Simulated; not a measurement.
# Al2Br6, PBE with spin-orbit coupling: a self-consistent calculation at fixed positions

Program: an electronic-structure code (development build), plane waves with its own PAW datasets. The cell is a known structure type with other elements put in, at an estimated volume. It was generated, and needn't be a real material.

## Input

Lengths are in Å, energies in eV and positions fractional. Keys for the starting density, mixing and convergence are left out.

```yaml
crystal:
  lattice:
    - [3.326734, 5.76207, 0.0]
    - [-3.326734, 5.76207, 0.0]
    - [0.0, -3.84138, 5.893505]
  atoms:
    - { symbol: Al, position: [0.0, 0.0, 0.0] }
    - { symbol: Al, position: [0.5, 0.5, 0.5] }
    - { symbol: Br, position: [0.878, 0.622, 0.75] }
    - { symbol: Br, position: [0.25, 0.878, 0.75] }
    - { symbol: Br, position: [0.622, 0.25, 0.75] }
    - { symbol: Br, position: [0.122, 0.378, 0.25] }
    - { symbol: Br, position: [0.75, 0.122, 0.25] }
    - { symbol: Br, position: [0.378, 0.75, 0.25] }
kpoints:
  mp_grid: { grid: [4, 4, 3], shift: [0.0, 0.0, 0.5] }
magnetization:
  noncollinear: true
  spin_orbit: true
scf:
  occupations: { method: fermi_dirac }
hamiltonian:
  pseudopotentials: { kind: paw_fr }
  xc: pbe
basis:
  ecutwfc: 420
```

## Result

- Free energy: -17783.5515 eV per cell, -2222.9439 eV per atom (its zero depends on the PAW datasets)
- Energy extrapolated to zero smearing: -17783.5515 eV per cell
- Valence electrons: 48
- k-points at the start of the run: 17
- Spin: spinor wavefunctions, with every site's spin moment under 0.01 μB

Electrons near each atom are the smooth valence density's integral over a sphere (radii in Å: Al 1.40, Br 1.40). The spheres may overlap, only waves up to 11 Å⁻¹ are summed, and the values aren't ionic charges.

| Atom | Electrons |
|---|---|
| Al 1 | 1.91 |
| Al 2 | 1.91 |
| Br 3 | 6.09 |
| Br 4 | 6.09 |
| Br 5 | 6.09 |
| Br 6 | 6.09 |
| Br 7 | 6.09 |
| Br 8 | 6.09 |

Long-wave Fourier components of the smooth valence density, as the integral over the cell of the density times exp(-iG·r), in electrons:

| h k l | d, Å | Re | Im |
|---|---|---|---|
| 1 1 0 | 4.827 | 6.44 | 0.00 |
| 0 1 -1 | 4.827 | 6.44 | 0.00 |
| 1 0 -1 | 4.827 | 6.44 | 0.00 |
| 0 1 1 | 3.507 | -1.65 | 0.00 |
| 1 0 1 | 3.507 | -1.65 | 0.00 |
| 1 1 -2 | 3.507 | -1.65 | 0.00 |
| 1 2 -1 | 3.327 | -8.45 | 0.00 |
| 2 1 -1 | 3.327 | -8.45 | 0.00 |
| 1 -1 0 | 3.327 | -8.45 | 0.00 |
| 0 0 2 | 2.947 | -15.8 | 0.00 |
| 1 2 0 | 2.897 | 13.0 | 0.00 |
| 2 1 0 | 2.897 | -13.0 | 0.00 |
| 1 2 -2 | 2.897 | -13.0 | 0.00 |
| 1 -1 1 | 2.897 | 13.0 | 0.00 |

This state isn't known to be the ground state.
